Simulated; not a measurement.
# Si2Na2As2, r2SCAN: a self-consistent calculation at fixed positions

Program: an electronic-structure code (development build), plane waves with its own PAW datasets. The cell is a known structure type with other elements put in, then strained and with its atoms displaced. It was generated, and needn't be a real material.

## Input

Lengths are in Å, energies in eV and positions fractional. Keys for the starting density, mixing and convergence are left out.

```yaml
crystal:
  lattice:
    - [4.639185, 0.024757, -0.002548]
    - [0.024757, 4.613122, 0.009547]
    - [-0.004184, 0.015676, 7.507619]
  atoms:
    - { symbol: Si, position: [0.020495, 0.038623, 0.991506] }
    - { symbol: Si, position: [0.513383, 0.489797, 0.006456] }
    - { symbol: Na, position: [0.461088, 0.950611, 0.637832] }
    - { symbol: Na, position: [0.983053, 0.525678, 0.343465] }
    - { symbol: As, position: [0.472024, 0.987896, 0.187177] }
    - { symbol: As, position: [0.986163, 0.531851, 0.773002] }
kpoints:
  mp_grid: { grid: [4, 4, 3], shift: [0.5, 0.5, 0.5] }
magnetization:
  spin_polarized: false
scf:
  occupations: { method: fermi_dirac }
  lower_state_search: "off"
hamiltonian:
  pseudopotentials: { kind: paw }
  xc: r2scan
basis:
  ecutwfc: 500
```

## Result

- Free energy: -13983.3818 eV per cell, -2330.5636 eV per atom (its zero depends on the PAW datasets)
- Energy extrapolated to zero smearing: -13983.3448 eV per cell
- Valence electrons: 56
- k-points at the start of the run: 24
- Spin: not polarised

Electrons near each atom are the smooth valence density's integral over a sphere (radii in Å: Si 1.40, Na 1.40, As 1.40). The spheres may overlap, only waves up to 11 Å⁻¹ are summed, and the values aren't ionic charges.

| Atom | Electrons |
|---|---|
| Si 1 | 2.89 |
| Si 2 | 2.88 |
| Na 3 | 8.16 |
| Na 4 | 8.17 |
| As 5 | 13.95 |
| As 6 | 13.85 |

Long-wave Fourier components of the smooth valence density, as its integral over the cell times exp(-iG·r), in electrons:

| h k l | d, Å | Re | Im |
|---|---|---|---|
| 0 0 1 | 7.508 | 3.88 | 0.40 |
| 1 0 0 | 4.639 | 0.35 | -2.25 |
| 0 1 0 | 4.613 | -0.15 | 6.32 |
| 1 0 -1 | 3.948 | -1.32 | -11.0 |
| 1 0 1 | 3.944 | -3.08 | 11.0 |
| 0 1 1 | 3.938 | 0.08 | -12.7 |
| 0 1 -1 | 3.923 | 4.47 | 8.71 |
| 0 0 2 | 3.754 | -19.8 | -5.32 |
| 1 1 0 | 3.289 | -31.1 | -5.19 |
| 1 -1 0 | 3.254 | -31.6 | -5.44 |
| 1 1 1 | 3.015 | 3.68 | 1.24 |
| 1 1 -1 | 3.010 | 4.56 | 0.54 |
| 1 -1 -1 | 2.989 | 4.52 | -0.13 |
| 1 -1 1 | 2.981 | 4.63 | -0.09 |

This state isn't known to be the ground state.
